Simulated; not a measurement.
# SO3H6, a composed functional: a self-consistent calculation at fixed positions

Program: an electronic-structure code (development build), plane waves with its own PAW datasets. The system is an isolated atom, molecule or cluster in a periodic box.

## Input

Lengths are in Å, energies in eV and positions fractional. Keys for the starting density, mixing and convergence are left out.

```yaml
crystal:
  lattice:
    - [13.287264, 0.0, 0.0]
    - [0.0, 13.287264, 0.0]
    - [0.0, 0.0, 13.287264]
  atoms:
    - { symbol: S, position: [0.5, 0.5, 0.5], spin: 0.25 }
    - { symbol: O, position: [0.623395491, 0.5, 0.5], spin: 0.25 }
    - { symbol: H, position: [0.667196833, 0.5, 0.558401789], spin: 0.0 }
    - { symbol: H, position: [0.667196833, 0.5, 0.441598211], spin: 0.0 }
    - { symbol: O, position: [0.438302255, 0.60686363, 0.5], spin: 0.25 }
    - { symbol: H, position: [0.416401583, 0.644796705, 0.558401789], spin: 0.0 }
    - { symbol: H, position: [0.416401583, 0.644796705, 0.441598211], spin: 0.0 }
    - { symbol: O, position: [0.438302255, 0.39313637, 0.5], spin: 0.25 }
    - { symbol: H, position: [0.416401583, 0.355203295, 0.558401789], spin: 0.0 }
    - { symbol: H, position: [0.416401583, 0.355203295, 0.441598211], spin: 0.0 }
kpoints:
  mp_grid: { grid: [1, 1, 1], shift: [0.0, 0.0, 0.0] }
magnetization:
  spin_polarized: true
scf:
  occupations: { method: fermi_dirac }
hamiltonian:
  pseudopotentials: { kind: paw }
  xc: { exchange: { rpbe: 0.6, b88: 0.4 }, correlation: pbesol }
basis:
  ecutwfc: 420
total_charge: 1
```

## Result

- Free energy: -2700.9086 eV per cell, -270.0909 eV per atom (its zero depends on the PAW datasets)
- Energy extrapolated to zero smearing: -2700.8292 eV per cell
- Valence electrons: 29
- k-points at the start of the run: 1
- Spin: collinear
- Total spin moment of the cell: about 0.9 μB

Electrons near each atom are the smooth valence density's integral over a sphere (radii in Å: S 1.32, O 0.95, H 0.66). The spheres may overlap, only waves up to 11 Å⁻¹ are summed, and the values aren't ionic charges. The spin moments are the program's own, from other spheres that don't overlap.

| Atom | Electrons | Spin moment, μB |
|---|---|---|
| S 1 | 7.13 | 0.08 |
| O 2 | 6.16 | 0.02 |
| H 3 | 1.02 | 0.01 |
| H 4 | 1.02 | 0.01 |
| O 5 | 6.16 | 0.02 |
| H 6 | 1.02 | 0.01 |
| H 7 | 1.02 | 0.01 |
| O 8 | 6.16 | 0.02 |
| H 9 | 1.02 | 0.01 |
| H 10 | 1.02 | 0.01 |

Long-wave Fourier components of the smooth valence density, as its integral over the cell times exp(-iG·r), in electrons:

| h k l | d, Å | Re | Im |
|---|---|---|---|
| 0 0 1 | 13.287 | -28.0 | 0.00 |
| 0 1 0 | 13.287 | -24.5 | 0.00 |
| 1 0 0 | 13.287 | -24.5 | -0.55 |
| 0 1 1 | 9.396 | 23.7 | 0.00 |
| 0 1 -1 | 9.396 | 23.7 | 0.00 |
| 1 0 1 | 9.396 | 23.7 | 0.52 |
| 1 0 -1 | 9.396 | 23.7 | 0.52 |
| 1 1 0 | 9.396 | 20.5 | -1.01 |
| 1 -1 0 | 9.396 | 20.5 | -1.01 |
| 1 1 1 | 7.671 | -19.9 | 0.97 |
| 1 1 -1 | 7.671 | -19.9 | 0.97 |
| 1 -1 1 | 7.671 | -19.9 | 0.97 |
| 1 -1 -1 | 7.671 | -19.9 | 0.97 |
| 0 0 2 | 6.644 | 25.2 | 0.00 |

This state isn't known to be the ground state.
